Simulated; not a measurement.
# Si4Nd2, PBE: a self-consistent calculation at fixed positions

Program: an electronic-structure code (development build), plane waves with its own PAW datasets. The cell is strained, with displaced atoms. It was generated, and needn't be a real material.

## Input

Lengths are in Å, energies in eV and positions fractional. Keys for the starting density, mixing and convergence are left out.

```yaml
crystal:
  lattice:
    - [0.029906, 4.048991, 0.041313]
    - [3.976609, 0.029906, 0.061419]
    - [1.901964, 1.971313, -6.53956]
  atoms:
    - { symbol: Si, position: [0.419402, 0.426643, 0.193771] }
    - { symbol: Si, position: [0.166378, 0.661079, 0.646231] }
    - { symbol: Si, position: [0.386058, 0.903312, 0.303573] }
    - { symbol: Si, position: [0.574715, 0.581337, 0.829867] }
    - { symbol: Nd, position: [0.953782, 0.987892, 0.027584], spin: 3.0 }
    - { symbol: Nd, position: [0.745711, 0.298892, 0.497203], spin: -3.0 }
kpoints:
  mp_grid: { grid: [5, 5, 3], shift: [0.0, 0.0, 0.0] }
magnetization:
  spin_polarized: true
scf:
  occupations: { method: fermi_dirac }
hamiltonian:
  pseudopotentials: { kind: paw }
  xc: pbe
basis:
  ecutwfc: 420
```

## Result

- Free energy: -17206.8396 eV per cell, -2867.8066 eV per atom (its zero depends on the PAW datasets)
- Energy extrapolated to zero smearing: -17206.6919 eV per cell
- Valence electrons: 44
- k-points at the start of the run: 38
- Spin: collinear
- Total spin moment of the cell: about 0.1 μB

Electrons near each atom are the smooth valence density's integral over a sphere (radii in Å: Si 1.40, Nd 1.40). The spheres may overlap, only waves up to 11 Å⁻¹ are summed, and the values aren't ionic charges. The spin moments are the program's own, from other spheres that don't overlap.

| Atom | Electrons | Spin moment, μB |
|---|---|---|
| Si 1 | 4.12 | 0.00 |
| Si 2 | 3.71 | 0.00 |
| Si 3 | 4.24 | 0.00 |
| Si 4 | 3.65 | 0.00 |
| Nd 5 | 11.80 | 3.04 |
| Nd 6 | 11.82 | -3.06 |

Long-wave Fourier components of the smooth valence density, as its integral over the cell times exp(-iG·r), in electrons:

| h k l | d, Å | Re | Im |
|---|---|---|---|
| 0 0 1 | 6.588 | -0.53 | -2.93 |
| 1 0 0 | 3.892 | 4.16 | 8.24 |
| 1 0 1 | 3.848 | 5.98 | -3.90 |
| 0 1 0 | 3.838 | 3.23 | -4.85 |
| 0 1 1 | 3.774 | 7.87 | 4.12 |
| 0 0 2 | 3.294 | 10.9 | -2.49 |
| 1 0 -1 | 3.007 | 5.91 | -4.03 |
| 0 1 -1 | 2.993 | 8.82 | 8.43 |
| 1 0 2 | 2.947 | 6.55 | 5.72 |
| 0 1 2 | 2.903 | 4.74 | -7.38 |
| 1 1 1 | 2.857 | 0.24 | 3.06 |
| 1 -1 0 | 2.816 | 0.19 | -0.71 |
| 1 1 0 | 2.656 | 11.4 | 0.41 |
| 1 -1 1 | 2.596 | 11.3 | 2.13 |

This state isn't known to be the ground state. An open f shell has many self-consistent states, and a run often ends in a higher one.
